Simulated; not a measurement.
# Cd4K4S4, PBE: a self-consistent calculation at fixed positions

Program: an electronic-structure code (development build), plane waves with its own PAW datasets. The cell is a known structure type with other elements put in, at an estimated volume. It was generated, and needn't be a real material.

## Input

Lengths are in Å, energies in eV and positions fractional. Keys for the starting density, mixing and convergence are left out.

```yaml
crystal:
  lattice:
    - [-5.57322, 0.0, 3.762363]
    - [0.0, -6.622227, 0.0]
    - [5.57322, 0.0, 3.762363]
  atoms:
    - { symbol: Cd, position: [0.275, 0.0, 0.275] }
    - { symbol: Cd, position: [0.725, 0.0, 0.725] }
    - { symbol: Cd, position: [0.725, 0.5, 0.225] }
    - { symbol: Cd, position: [0.275, 0.5, 0.775] }
    - { symbol: K, position: [0.853, 0.872, 0.147] }
    - { symbol: K, position: [0.147, 0.128, 0.853] }
    - { symbol: K, position: [0.147, 0.372, 0.353] }
    - { symbol: K, position: [0.853, 0.628, 0.647] }
    - { symbol: S, position: [0.333, 0.868, 0.667] }
    - { symbol: S, position: [0.667, 0.132, 0.333] }
    - { symbol: S, position: [0.667, 0.368, 0.833] }
    - { symbol: S, position: [0.333, 0.632, 0.167] }
kpoints:
  mp_grid: { grid: [3, 3, 3], shift: [0.0, 0.0, 0.0] }
magnetization:
  spin_polarized: false
scf:
  occupations: { method: fermi_dirac }
  lower_state_search: "off"
hamiltonian:
  pseudopotentials: { kind: paw }
  xc: pbe
basis:
  ecutwfc: 420
```

## Result

- Free energy: -42775.4359 eV per cell, -3564.6197 eV per atom (its zero depends on the PAW datasets)
- Energy extrapolated to zero smearing: -42775.3327 eV per cell
- Valence electrons: 140
- k-points at the start of the run: 10
- Spin: not polarised

Electrons near each atom are the smooth valence density's integral over a sphere (radii in Å: Cd 1.40, K 1.40, S 1.32). The spheres may overlap, only waves up to 11 Å⁻¹ are summed, and the values aren't ionic charges.

| Atom | Electrons |
|---|---|
| Cd 1 | 18.84 |
| Cd 2 | 18.84 |
| Cd 3 | 18.84 |
| Cd 4 | 18.84 |
| K 5 | 8.06 |
| K 6 | 8.06 |
| K 7 | 8.06 |
| K 8 | 8.06 |
| S 9 | 5.30 |
| S 10 | 5.30 |
| S 11 | 5.30 |
| S 12 | 5.30 |

Long-wave Fourier components of the smooth valence density, as its integral over the cell times exp(-iG·r), in electrons:

| h k l | d, Å | Re | Im |
|---|---|---|---|
| 1 0 0 | 6.237 | -3.05 | 0.00 |
| 0 1 1 | 4.540 | -4.78 | 0.00 |
| 0 1 -1 | 4.540 | -4.78 | 0.00 |
| 1 1 0 | 4.540 | -4.33 | 0.00 |
| 1 -1 0 | 4.540 | 4.33 | 0.00 |
| 1 1 -1 | 4.264 | 54.0 | 0.00 |
| 1 -1 -1 | 4.264 | 54.0 | 0.00 |
| 1 0 -2 | 3.332 | -16.8 | 0.00 |
| 0 2 0 | 3.311 | 55.5 | 0.00 |
| 1 1 1 | 3.271 | -30.7 | 0.00 |
| 1 -1 1 | 3.271 | -30.7 | 0.00 |
| 0 0 2 | 3.118 | -64.0 | 0.00 |
| 2 0 0 | 3.118 | -64.0 | 0.00 |
| 1 1 -2 | 2.976 | -5.01 | 0.00 |

This state isn't known to be the ground state.
